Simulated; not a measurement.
# Sn2Ta6, PBE: a self-consistent calculation at fixed positions

Program: an electronic-structure code (development build), plane waves with its own PAW datasets. The cell matches entry 4123983 of the Crystallography Open Database, at 1.024 times its volume per atom.

## Input

Lengths are in Å, energies in eV and positions fractional. Keys for the starting density, mixing and convergence are left out.

```yaml
crystal:
  lattice:
    - [5.317906, 0.0, 0.0]
    - [0.0, 5.317906, 0.0]
    - [0.0, 0.0, 5.317906]
  atoms:
    - { symbol: Sn, position: [0.0, 0.0, 0.0] }
    - { symbol: Sn, position: [0.5, 0.5, 0.5] }
    - { symbol: Ta, position: [0.25, 0.0, 0.5] }
    - { symbol: Ta, position: [0.5, 0.75, 0.0] }
    - { symbol: Ta, position: [0.75, 0.0, 0.5] }
    - { symbol: Ta, position: [0.5, 0.25, 0.0] }
    - { symbol: Ta, position: [0.0, 0.5, 0.75] }
    - { symbol: Ta, position: [0.0, 0.5, 0.25] }
kpoints:
  mp_grid: { grid: [4, 4, 4], shift: [0.5, 0.5, 0.5] }
magnetization:
  spin_polarized: false
scf:
  occupations: { method: fermi_dirac }
  lower_state_search: "off"
hamiltonian:
  pseudopotentials: { kind: paw }
  xc: pbe
basis:
  ecutwfc: 420
```

## Result

- Free energy: -71642.3606 eV per cell, -8955.2951 eV per atom (its zero depends on the PAW datasets)
- Energy extrapolated to zero smearing: -71642.2183 eV per cell
- Valence electrons: 106
- k-points at the start of the run: 4
- Spin: not polarised

Electrons near each atom are the smooth valence density's integral over a sphere (radii in Å: Sn 1.40, Ta 1.40). The spheres may overlap, only waves up to 11 Å⁻¹ are summed, and the values aren't ionic charges.

| Atom | Electrons |
|---|---|
| Sn 1 | 12.59 |
| Sn 2 | 12.59 |
| Ta 3 | 11.27 |
| Ta 4 | 11.27 |
| Ta 5 | 11.27 |
| Ta 6 | 11.27 |
| Ta 7 | 11.27 |
| Ta 8 | 11.27 |

Long-wave Fourier components of the smooth valence density, as its integral over the cell times exp(-iG·r), in electrons:

| h k l | d, Å | Re | Im |
|---|---|---|---|
| 0 1 1 | 3.760 | 2.78 | 0.00 |
| 0 1 -1 | 3.760 | 2.78 | 0.00 |
| 1 0 1 | 3.760 | 2.78 | 0.00 |
| 1 0 -1 | 3.760 | 2.78 | 0.00 |
| 1 1 0 | 3.760 | 2.78 | 0.00 |
| 1 -1 0 | 3.760 | 2.78 | 0.00 |
| 0 0 2 | 2.659 | 26.0 | 0.00 |
| 0 2 0 | 2.659 | 26.0 | 0.00 |
| 2 0 0 | 2.659 | 26.0 | 0.00 |
| 0 1 2 | 2.378 | 18.7 | 0.00 |
| 0 1 -2 | 2.378 | 18.7 | 0.00 |
| 0 2 1 | 2.378 | -18.7 | 0.00 |
| 0 2 -1 | 2.378 | -18.7 | 0.00 |
| 1 0 2 | 2.378 | -18.7 | 0.00 |

This state isn't known to be the ground state.
